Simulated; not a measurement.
# K2NaAlF6, PBE: a self-consistent calculation at fixed positions

Program: an electronic-structure code (development build), plane waves with its own PAW datasets. The cell is a slab in vacuum. It was generated, and needn't be a real material.

## Input

Lengths are in Å, energies in eV and positions fractional. Keys for the starting density, mixing and convergence are left out.

```yaml
crystal:
  lattice:
    - [5.794777, 0.0, 0.0]
    - [3.393066, 4.837368, 0.0]
    - [0.0, 0.0, 20.77830905]
  atoms:
    - { symbol: K, position: [0.1686, 0.230884, 0.40908045] }
    - { symbol: K, position: [0.478604, 0.614799, 0.52629943] }
    - { symbol: Na, position: [0.127978, 0.297486, 0.59091955] }
    - { symbol: Al, position: [0.837808, 0.927125, 0.46057996] }
    - { symbol: F, position: [0.976752, 0.111656, 0.52298061] }
    - { symbol: F, position: [0.552214, 0.052068, 0.52018402] }
    - { symbol: F, position: [0.731152, 0.750453, 0.41465866] }
    - { symbol: F, position: [0.152658, 0.741988, 0.41920655] }
    - { symbol: F, position: [0.967738, 0.609252, 0.51364118] }
    - { symbol: F, position: [0.691085, 0.163209, 0.41334145] }
kpoints:
  mp_grid: { grid: [4, 4, 1], shift: [0.0, 0.5, 0.0] }
magnetization:
  spin_polarized: false
scf:
  occupations: { method: fermi_dirac }
  lower_state_search: "off"
hamiltonian:
  pseudopotentials: { kind: paw }
  xc: pbe
efield:
  axis: 3
  dipole_correction: true
basis:
  ecutwfc: 420
```

## Result

- Free energy: -9960.2777 eV per cell, -996.0278 eV per atom (its zero depends on the PAW datasets)
- Energy extrapolated to zero smearing: -9960.2591 eV per cell
- Valence electrons: 72
- k-points at the start of the run: 8
- Spin: not polarised

Electrons near each atom are the smooth valence density's integral over a sphere (radii in Å: K 1.40, Na 1.40, Al 1.40, F 0.96). The spheres may overlap, only waves up to 11 Å⁻¹ are summed, and the values aren't ionic charges.

| Atom | Electrons |
|---|---|
| K 1 | 7.81 |
| K 2 | 7.83 |
| Na 3 | 8.27 |
| Al 4 | 5.87 |
| F 5 | 6.70 |
| F 6 | 6.74 |
| F 7 | 6.76 |
| F 8 | 6.77 |
| F 9 | 6.73 |
| F 10 | 6.86 |

Long-wave Fourier components of the smooth valence density, as its integral over the cell times exp(-iG·r), in electrons:

| h k l | d, Å | Re | Im |
|---|---|---|---|
| 0 0 1 | 20.778 | -65.4 | -7.55 |
| 0 0 2 | 10.389 | 47.8 | 11.8 |
| 0 0 3 | 6.926 | -25.1 | -10.5 |
| 0 0 4 | 5.195 | 4.01 | 3.96 |
| 1 1 0 | 5.190 | -9.40 | 2.14 |
| 1 1 1 | 5.035 | 12.4 | -3.53 |
| 1 1 -1 | 5.035 | 3.18 | -0.75 |
| 0 1 0 | 4.837 | 3.85 | -3.60 |
| 1 0 0 | 4.744 | 9.81 | 0.43 |
| 0 1 1 | 4.711 | 0.33 | -0.83 |
| 0 1 -1 | 4.711 | -7.39 | 5.61 |
| 1 1 2 | 4.643 | -11.7 | 4.44 |
| 1 1 -2 | 4.643 | 4.32 | -0.27 |
| 1 0 1 | 4.625 | -4.92 | -0.67 |

This state isn't known to be the ground state.
